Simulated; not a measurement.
# Bi2Fe2O6, a composed functional +U: a self-consistent calculation at fixed positions

Program: an electronic-structure code (development build), plane waves with its own PAW datasets. The cell matches entry 2102913 of the Crystallography Open Database, at 0.971 times its volume per atom.

## Input

Lengths are in Å, energies in eV and positions fractional. Keys for the starting density, mixing and convergence are left out.

```yaml
crystal:
  lattice:
    - [2.77117935, 1.59993859, 4.59918979]
    - [-2.77117935, 1.59993859, 4.59918979]
    - [0.0, -3.19987719, 4.59918979]
  atoms:
    - { symbol: Bi, position: [0.0, 0.0, 0.0] }
    - { symbol: Bi, position: [0.5, 0.5, 0.5] }
    - { symbol: Fe, position: [0.22125, 0.22125, 0.22125], spin: 4.0 }
    - { symbol: Fe, position: [0.72125, 0.72125, 0.72125], spin: -4.0 }
    - { symbol: O, position: [0.40118, 0.52208, 0.93598] }
    - { symbol: O, position: [0.93598, 0.40118, 0.52208] }
    - { symbol: O, position: [0.52208, 0.93598, 0.40118] }
    - { symbol: O, position: [0.43598, 0.02208, 0.90118] }
    - { symbol: O, position: [0.02208, 0.90118, 0.43598] }
    - { symbol: O, position: [0.90118, 0.43598, 0.02208] }
kpoints:
  mp_grid: { grid: [4, 4, 4], shift: [0.5, 0.5, 0.5] }
magnetization:
  spin_polarized: true
scf:
  occupations: { method: fermi_dirac }
  lower_state_search: "off"
hamiltonian:
  pseudopotentials: { kind: paw }
  xc:
    exchange: { pbe: { weight: 1.0, kappa: 1.128, mu: 0.2474 } }
    correlation: { pbe: 1.0 }
  hubbard:
    projectors: all-electron-ortho-atomic
    sites: [{ species: Fe, l: d, u_eff: 5.24 }]
basis:
  ecutwfc: 420
```

## Result

- Free energy: -37315.5928 eV per cell, -3731.5593 eV per atom (its zero depends on the PAW datasets)
- Energy extrapolated to zero smearing: -37315.5928 eV per cell
- Valence electrons: 98
- k-points at the start of the run: 12
- Spin: collinear
- Total spin moment of the cell: about 0.0 μB

Electrons near each atom are the smooth valence density's integral over a sphere (radii in Å: Bi 1.40, Fe 1.40, O 0.95). The spheres may overlap, only waves up to 11 Å⁻¹ are summed, and the values aren't ionic charges. The spin moments are the program's own, from other spheres that don't overlap.

| Atom | Electrons | Spin moment, μB |
|---|---|---|
| Bi 1 | 12.68 | 0.00 |
| Bi 2 | 12.68 | 0.00 |
| Fe 3 | 15.92 | 3.83 |
| Fe 4 | 15.92 | -3.83 |
| O 5 | 5.73 | 0.04 |
| O 6 | 5.73 | 0.04 |
| O 7 | 5.73 | 0.04 |
| O 8 | 5.73 | -0.04 |
| O 9 | 5.73 | -0.04 |
| O 10 | 5.73 | -0.04 |

Long-wave Fourier components of the smooth valence density, as its integral over the cell times exp(-iG·r), in electrons:

| h k l | d, Å | Re | Im |
|---|---|---|---|
| 0 1 1 | 3.940 | -10.1 | -15.6 |
| 1 0 1 | 3.940 | -10.1 | -15.6 |
| 1 1 0 | 3.940 | -10.1 | -15.6 |
| 2 1 1 | 2.801 | 26.2 | 8.14 |
| 1 1 2 | 2.801 | 26.2 | 8.14 |
| 1 2 1 | 2.801 | 26.2 | 8.14 |
| 1 -1 0 | 2.771 | 26.2 | 0.00 |
| 0 1 -1 | 2.771 | 26.2 | 0.00 |
| 1 0 -1 | 2.771 | 26.2 | 0.00 |
| 0 2 1 | 2.374 | 8.28 | -6.71 |
| 1 0 2 | 2.374 | 8.28 | -6.71 |
| 2 0 1 | 2.374 | -8.28 | 6.71 |
| 0 1 2 | 2.374 | -8.28 | 6.71 |
| 1 2 0 | 2.374 | -8.28 | 6.71 |

This state isn't known to be the ground state.
